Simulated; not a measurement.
# Hf4Co8Sn4, PBE: a self-consistent calculation at fixed positions

Program: an electronic-structure code (development build), plane waves with its own PAW datasets. The cell is strained, with displaced atoms. It was generated, and needn't be a real material.

## Input

Lengths are in Å, energies in eV and positions fractional. Keys for the starting density, mixing and convergence are left out.

```yaml
crystal:
  lattice:
    - [-3.221562, -0.076915, 3.11037]
    - [3.157417, -6.339317, 3.200056]
    - [3.319609, 6.347679, 3.054586]
  atoms:
    - { symbol: Hf, position: [0.971026, 0.968617, 0.021037] }
    - { symbol: Hf, position: [0.962291, 0.512008, 0.523679] }
    - { symbol: Hf, position: [0.502715, 0.016374, 0.494461] }
    - { symbol: Hf, position: [0.478084, 0.463017, 0.020367] }
    - { symbol: Co, position: [0.051998, 0.126394, 0.374448] }
    - { symbol: Co, position: [0.94241, 0.601667, 0.905152] }
    - { symbol: Co, position: [0.519495, 0.137283, 0.879106] }
    - { symbol: Co, position: [0.500601, 0.614979, 0.414395] }
    - { symbol: Co, position: [0.003472, 0.370142, 0.146219] }
    - { symbol: Co, position: [0.95769, 0.896771, 0.681814] }
    - { symbol: Co, position: [0.54055, 0.367028, 0.621279] }
    - { symbol: Co, position: [0.520226, 0.888984, 0.123086] }
    - { symbol: Sn, position: [0.033688, 0.243876, 0.78004] }
    - { symbol: Sn, position: [0.923039, 0.778442, 0.2577] }
    - { symbol: Sn, position: [0.510408, 0.259208, 0.26698] }
    - { symbol: Sn, position: [0.55242, 0.757472, 0.730071] }
kpoints:
  mp_grid: { grid: [4, 3, 3], shift: [0.0, 0.0, 0.5] }
magnetization:
  spin_polarized: false
scf:
  occupations: { method: fermi_dirac }
  lower_state_search: "off"
hamiltonian:
  pseudopotentials: { kind: paw }
  xc: pbe
basis:
  ecutwfc: 420
```

## Result

- Free energy: -127992.0399 eV per cell, -7999.5025 eV per atom (its zero depends on the PAW datasets)
- Energy extrapolated to zero smearing: -127991.7764 eV per cell
- Valence electrons: 296
- k-points at the start of the run: 19
- Spin: not polarised

Electrons near each atom are the smooth valence density's integral over a sphere (radii in Å: Hf 1.40, Co 1.39, Sn 1.40). The spheres may overlap, only waves up to 11 Å⁻¹ are summed, and the values aren't ionic charges.

| Atom | Electrons |
|---|---|
| Hf 1 | 24.28 |
| Hf 2 | 24.11 |
| Hf 3 | 24.11 |
| Hf 4 | 24.15 |
| Co 5 | 16.88 |
| Co 6 | 16.72 |
| Co 7 | 16.88 |
| Co 8 | 16.93 |
| Co 9 | 16.76 |
| Co 10 | 16.98 |
| Co 11 | 16.80 |
| Co 12 | 16.99 |
| Sn 13 | 12.54 |
| Sn 14 | 12.55 |
| Sn 15 | 12.57 |
| Sn 16 | 12.67 |

Long-wave Fourier components of the smooth valence density, as the integral over the cell of the density times exp(-iG·r), in electrons:

| h k l | d, Å | Re | Im |
|---|---|---|---|
| 0 0 1 | 7.342 | 1.51 | -1.56 |
| 0 1 0 | 7.335 | 2.80 | -8.72 |
| 0 1 -1 | 6.341 | 6.84 | 2.01 |
| 0 1 1 | 4.499 | 0.85 | -2.26 |
| 1 0 0 | 4.473 | -3.14 | 24.7 |
| 1 0 -1 | 3.905 | 19.1 | -1.56 |
| 1 -1 0 | 3.834 | 17.9 | -11.4 |
| 0 1 -2 | 3.827 | -22.4 | -3.58 |
| 0 2 -1 | 3.825 | -6.77 | 27.8 |
| 1 1 0 | 3.804 | -15.4 | 8.90 |
| 1 0 1 | 3.741 | 1.88 | 2.10 |
| 1 1 -1 | 3.716 | 32.0 | 20.9 |
| 0 0 2 | 3.671 | 39.7 | -9.10 |
| 0 2 0 | 3.668 | 43.9 | 14.0 |

This state isn't known to be the ground state. Spin polarisation was switched off, and a magnetic state may lie much lower.
